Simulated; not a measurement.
# CuO2V, HSE06: a self-consistent calculation at fixed positions

Program: an electronic-structure code (development build), plane waves with its own PAW datasets. The cell is a known structure type with other elements put in, at an estimated volume. It was generated, and needn't be a real material.

## Input

Lengths are in Å, energies in eV and positions fractional. Keys for the starting density, mixing and convergence are left out.

```yaml
crystal:
  lattice:
    - [2.9878573, 0.0, 0.0]
    - [-1.49392815, 2.58756049, 0.0]
    - [0.0, -1.72503635, 5.72771372]
  atoms:
    - { symbol: Cu, position: [0.0, 0.0, 0.0], spin: 1.0 }
    - { symbol: O, position: [0.10792, 0.21584, 0.32376] }
    - { symbol: O, position: [0.89208, 0.78416, 0.67624] }
    - { symbol: V, position: [0.5, 0.0, 0.5], spin: -2.0 }
kpoints:
  mp_grid: { grid: [7, 7, 3], shift: [0, 0, 0] }
magnetization:
  spin_polarized: true
scf:
  occupations: { method: fermi_dirac }
hamiltonian:
  pseudopotentials: { kind: paw }
  xc: hse06
basis:
  ecutwfc: 420
```

## Result

- Free energy: -10672.1708 eV per cell, -2668.0427 eV per atom (its zero depends on the PAW datasets)
- Energy extrapolated to zero smearing: -10672.1708 eV per cell
- Valence electrons: 44
- k-points at the start of the run: 44
- Spin: collinear
- Total spin moment of the cell: about -2.0 μB

Electrons near each atom are the smooth valence density's integral over a sphere (radii in Å: Cu 1.40, O 0.95, V 1.40). The spheres may overlap, only waves up to 11 Å⁻¹ are summed, and the values aren't ionic charges. The spin moments are the program's own, from other spheres that don't overlap.

| Atom | Electrons | Spin moment, μB |
|---|---|---|
| Cu 1 | 18.94 | -0.01 |
| O 2 | 5.83 | -0.01 |
| O 3 | 5.83 | -0.01 |
| V 4 | 12.92 | -1.54 |

Long-wave Fourier components of the smooth valence density, as its integral over the cell times exp(-iG·r), in electrons:

| h k l | d, Å | Re | Im |
|---|---|---|---|
| 0 0 1 | 5.728 | 1.32 | 0.00 |
| 0 0 2 | 2.864 | 17.0 | 0.00 |
| 0 1 -1 | 2.559 | 12.3 | 0.00 |
| 1 0 0 | 2.559 | 12.4 | 0.00 |
| 1 -1 0 | 2.559 | 12.4 | 0.00 |
| 1 0 -1 | 2.478 | 22.0 | 0.00 |
| 1 -1 1 | 2.478 | 22.0 | 0.00 |
| 0 1 0 | 2.478 | 22.0 | 0.00 |
| 1 0 1 | 2.216 | 12.4 | 0.00 |
| 1 -1 -1 | 2.216 | 12.4 | 0.00 |
| 0 1 -2 | 2.216 | 12.5 | 0.00 |
| 1 -1 2 | 2.067 | -0.35 | 0.00 |
| 1 0 -2 | 2.067 | -0.35 | 0.00 |
| 0 1 1 | 2.067 | -0.34 | 0.00 |

This state isn't known to be the ground state. A hybrid can settle in a wrong state on a partly filled d or f shell, so these values are doubtful.
